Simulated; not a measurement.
# Tl4Mo2O8, a composed functional: a self-consistent calculation at fixed positions

Program: an electronic-structure code (development build), plane waves with its own PAW datasets. The cell matches entry 2009101 of the Crystallography Open Database, at 0.968 times its volume per atom.

## Input

Lengths are in Å, energies in eV and positions fractional. Keys for the starting density, mixing and convergence are left out.

```yaml
crystal:
  lattice:
    - [6.19885354, 0.0, 0.0]
    - [-3.09942677, 5.36836941, 0.0]
    - [0.0, 0.0, 8.01616825]
  atoms:
    - { symbol: Tl, position: [0.0, 0.0, 0.0] }
    - { symbol: Tl, position: [0.0, 0.0, 0.5] }
    - { symbol: Tl, position: [0.66667, 0.33333, 0.17374] }
    - { symbol: Tl, position: [0.33333, 0.66667, 0.82626] }
    - { symbol: Mo, position: [0.66667, 0.33333, 0.6878] }
    - { symbol: Mo, position: [0.33333, 0.66667, 0.3122] }
    - { symbol: O, position: [0.66667, 0.33333, 0.478] }
    - { symbol: O, position: [0.33333, 0.66667, 0.522] }
    - { symbol: O, position: [0.1852, 0.8148, 0.235] }
    - { symbol: O, position: [0.1852, 0.3704, 0.235] }
    - { symbol: O, position: [0.6296, 0.8148, 0.235] }
    - { symbol: O, position: [0.8148, 0.1852, 0.765] }
    - { symbol: O, position: [0.3704, 0.1852, 0.765] }
    - { symbol: O, position: [0.8148, 0.6296, 0.765] }
kpoints:
  mp_grid: { grid: [4, 4, 3], shift: [0.0, 0.0, 0.0] }
magnetization:
  spin_polarized: false
scf:
  occupations: { method: fermi_dirac }
  lower_state_search: "off"
hamiltonian:
  pseudopotentials: { kind: paw }
  xc: { exchange: { b88: 0.19, slater: 0.81 }, correlation: pbe }
basis:
  ecutwfc: 420
```

## Result

- Free energy: -58602.6302 eV per cell, -4185.9022 eV per atom (its zero depends on the PAW datasets)
- Energy extrapolated to zero smearing: -58602.6302 eV per cell
- Valence electrons: 128
- k-points at the start of the run: 9
- Spin: not polarised

Electrons near each atom are the smooth valence density's integral over a sphere (radii in Å: Tl 1.40, Mo 1.40, O 0.95). The spheres may overlap, only waves up to 11 Å⁻¹ are summed, and the values aren't ionic charges.

| Atom | Electrons |
|---|---|
| Tl 1 | 11.13 |
| Tl 2 | 11.08 |
| Tl 3 | 11.09 |
| Tl 4 | 11.09 |
| Mo 5 | 15.42 |
| Mo 6 | 15.42 |
| O 7 | 5.78 |
| O 8 | 5.78 |
| O 9 | 5.73 |
| O 10 | 5.73 |
| O 11 | 5.73 |
| O 12 | 5.73 |
| O 13 | 5.73 |
| O 14 | 5.73 |

Long-wave Fourier components of the smooth valence density, as its integral over the cell times exp(-iG·r), in electrons:

| h k l | d, Å | Re | Im |
|---|---|---|---|
| 0 0 1 | 8.016 | -7.01 | 0.00 |
| 1 0 0 | 5.368 | -5.05 | 0.00 |
| 1 -1 0 | 5.368 | -5.05 | 0.00 |
| 0 1 0 | 5.368 | -5.05 | 0.00 |
| 0 1 1 | 4.460 | 17.2 | 0.00 |
| 0 1 -1 | 4.460 | -7.40 | 0.00 |
| 1 0 1 | 4.460 | -7.40 | 0.00 |
| 1 0 -1 | 4.460 | 17.2 | 0.00 |
| 1 -1 1 | 4.460 | 17.2 | 0.00 |
| 1 -1 -1 | 4.460 | -7.40 | 0.00 |
| 0 0 2 | 4.008 | -26.4 | 0.00 |
| 0 1 2 | 3.212 | 3.06 | 0.00 |
| 0 1 -2 | 3.212 | 35.4 | 0.00 |
| 1 0 2 | 3.212 | 35.4 | 0.00 |

This state isn't known to be the ground state.
